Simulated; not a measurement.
# Zn15O16, PBE +U: a self-consistent calculation at fixed positions

Program: an electronic-structure code (development build), plane waves with its own PAW datasets. The cell is a crystal's, with a point defect. It was generated, and needn't be a real material.

## Input

Lengths are in Å, energies in eV and positions fractional. Keys for the starting density, mixing and convergence are left out.

```yaml
crystal:
  lattice:
    - [6.55488918, 0.0, 0.0]
    - [-3.27744459, 5.67670055, 0.0]
    - [0.0, 0.0, 10.58614602]
  atoms:
    - { symbol: Zn, position: [0.166666667, 0.833333333, 0.5] }
    - { symbol: Zn, position: [0.160039688, 0.339760276, 0.002405593] }
    - { symbol: Zn, position: [0.166666667, 0.333333333, 0.5] }
    - { symbol: Zn, position: [0.666666667, 0.833333333, 0.0] }
    - { symbol: Zn, position: [0.666666667, 0.833333333, 0.5] }
    - { symbol: Zn, position: [0.679720589, 0.339760276, 0.002405593] }
    - { symbol: Zn, position: [0.666666667, 0.333333333, 0.5] }
    - { symbol: Zn, position: [0.333333333, 0.666666667, 0.25] }
    - { symbol: Zn, position: [0.333333333, 0.666666667, 0.75] }
    - { symbol: Zn, position: [0.333333333, 0.166666667, 0.25] }
    - { symbol: Zn, position: [0.333266952, 0.166533903, 0.742598251] }
    - { symbol: Zn, position: [0.833333333, 0.666666667, 0.25] }
    - { symbol: Zn, position: [0.833333333, 0.666666667, 0.75] }
    - { symbol: Zn, position: [0.833333333, 0.166666667, 0.25] }
    - { symbol: Zn, position: [0.833333333, 0.166666667, 0.75] }
    - { symbol: O, position: [0.166666667, 0.833333333, 0.191418013] }
    - { symbol: O, position: [0.166666667, 0.833333333, 0.6895] }
    - { symbol: O, position: [0.166666667, 0.333333333, 0.1895] }
    - { symbol: O, position: [0.166666667, 0.333333333, 0.6895] }
    - { symbol: O, position: [0.666666667, 0.833333333, 0.1895] }
    - { symbol: O, position: [0.666666667, 0.833333333, 0.6895] }
    - { symbol: O, position: [0.666666667, 0.333333333, 0.1895] }
    - { symbol: O, position: [0.666666667, 0.333333333, 0.6895] }
    - { symbol: O, position: [0.333333333, 0.666666667, 0.4395] }
    - { symbol: O, position: [0.335027326, 0.664972674, 0.938885081] }
    - { symbol: O, position: [0.333333333, 0.166666667, 0.4395] }
    - { symbol: O, position: [0.335027326, 0.170054651, 0.938885081], spin: 1.0 }
    - { symbol: O, position: [0.833333333, 0.666666667, 0.4395] }
    - { symbol: O, position: [0.829945349, 0.664972674, 0.938885081] }
    - { symbol: O, position: [0.833333333, 0.166666667, 0.4395] }
    - { symbol: O, position: [0.833333333, 0.166666667, 0.9395] }
kpoints:
  mp_grid: { grid: [3, 3, 2], shift: [0.0, 0.0, 0.0] }
magnetization:
  spin_polarized: true
scf:
  occupations: { method: fermi_dirac }
hamiltonian:
  pseudopotentials: { kind: paw }
  xc: pbe
  hubbard:
    projectors: all-electron-ortho-atomic
    sites: [{ species: O, l: p, u_eff: 5.71 }]
basis:
  ecutwfc: 420
total_charge: -1
```

## Result

- Free energy: -58834.4367 eV per cell, -1897.8851 eV per atom (its zero depends on the PAW datasets)
- Energy extrapolated to zero smearing: -58834.4366 eV per cell
- Valence electrons: 277
- k-points at the start of the run: 8
- Spin: collinear

Electrons near each atom are the smooth valence density's integral over a sphere (radii in Å: Zn 1.40, O 0.95). The spheres may overlap, only waves up to 11 Å⁻¹ are summed, and the values aren't ionic charges. The spin moments are the program's own, from other spheres that don't overlap.

| Atom | Electrons | Spin moment, μB |
|---|---|---|
| Zn 1 | 11.65 | 0.00 |
| Zn 2 | 11.66 | 0.01 |
| Zn 3 | 11.65 | 0.00 |
| Zn 4 | 11.68 | 0.00 |
| Zn 5 | 11.65 | 0.00 |
| Zn 6 | 11.66 | 0.01 |
| Zn 7 | 11.65 | 0.00 |
| Zn 8 | 11.66 | 0.00 |
| Zn 9 | 11.65 | 0.00 |
| Zn 10 | 11.66 | 0.00 |
| Zn 11 | 11.64 | 0.01 |
| Zn 12 | 11.66 | 0.00 |
| Zn 13 | 11.65 | 0.00 |
| Zn 14 | 11.65 | 0.00 |
| Zn 15 | 11.64 | 0.00 |
| O 16 | 5.70 | 0.00 |
| O 17 | 5.78 | 0.00 |
| O 18 | 5.78 | 0.00 |
| O 19 | 5.79 | 0.00 |
| O 20 | 5.78 | 0.00 |
| O 21 | 5.78 | 0.00 |
| O 22 | 5.78 | 0.00 |
| O 23 | 5.79 | 0.00 |
| O 24 | 5.78 | 0.00 |
| O 25 | 5.70 | 0.03 |
| O 26 | 5.78 | 0.00 |
| O 27 | 5.46 | 0.79 |
| O 28 | 5.78 | 0.00 |
| O 29 | 5.70 | 0.03 |
| O 30 | 5.78 | 0.00 |
| O 31 | 5.79 | 0.00 |

Long-wave Fourier components of the smooth valence density, as its integral over the cell times exp(-iG·r), in electrons:

| h k l | d, Å | Re | Im |
|---|---|---|---|
| 0 0 1 | 10.586 | -11.9 | -0.42 |
| 0 1 0 | 5.677 | -6.25 | -8.21 |
| 1 0 0 | 5.677 | -4.15 | 9.84 |
| 1 -1 0 | 5.677 | 4.15 | 9.84 |
| 0 0 2 | 5.293 | -10.5 | -1.47 |
| 0 1 1 | 5.003 | -6.63 | -7.80 |
| 0 1 -1 | 5.003 | -6.06 | -7.69 |
| 1 0 1 | 5.003 | -4.01 | 9.96 |
| 1 0 -1 | 5.003 | -3.61 | 10.2 |
| 1 -1 1 | 5.003 | 3.61 | 10.2 |
| 1 -1 -1 | 5.003 | 4.01 | 9.96 |
| 0 1 2 | 3.871 | -7.01 | -8.12 |
| 0 1 -2 | 3.871 | -4.17 | -7.30 |
| 1 0 2 | 3.871 | -4.64 | 9.29 |

This state isn't known to be the ground state.
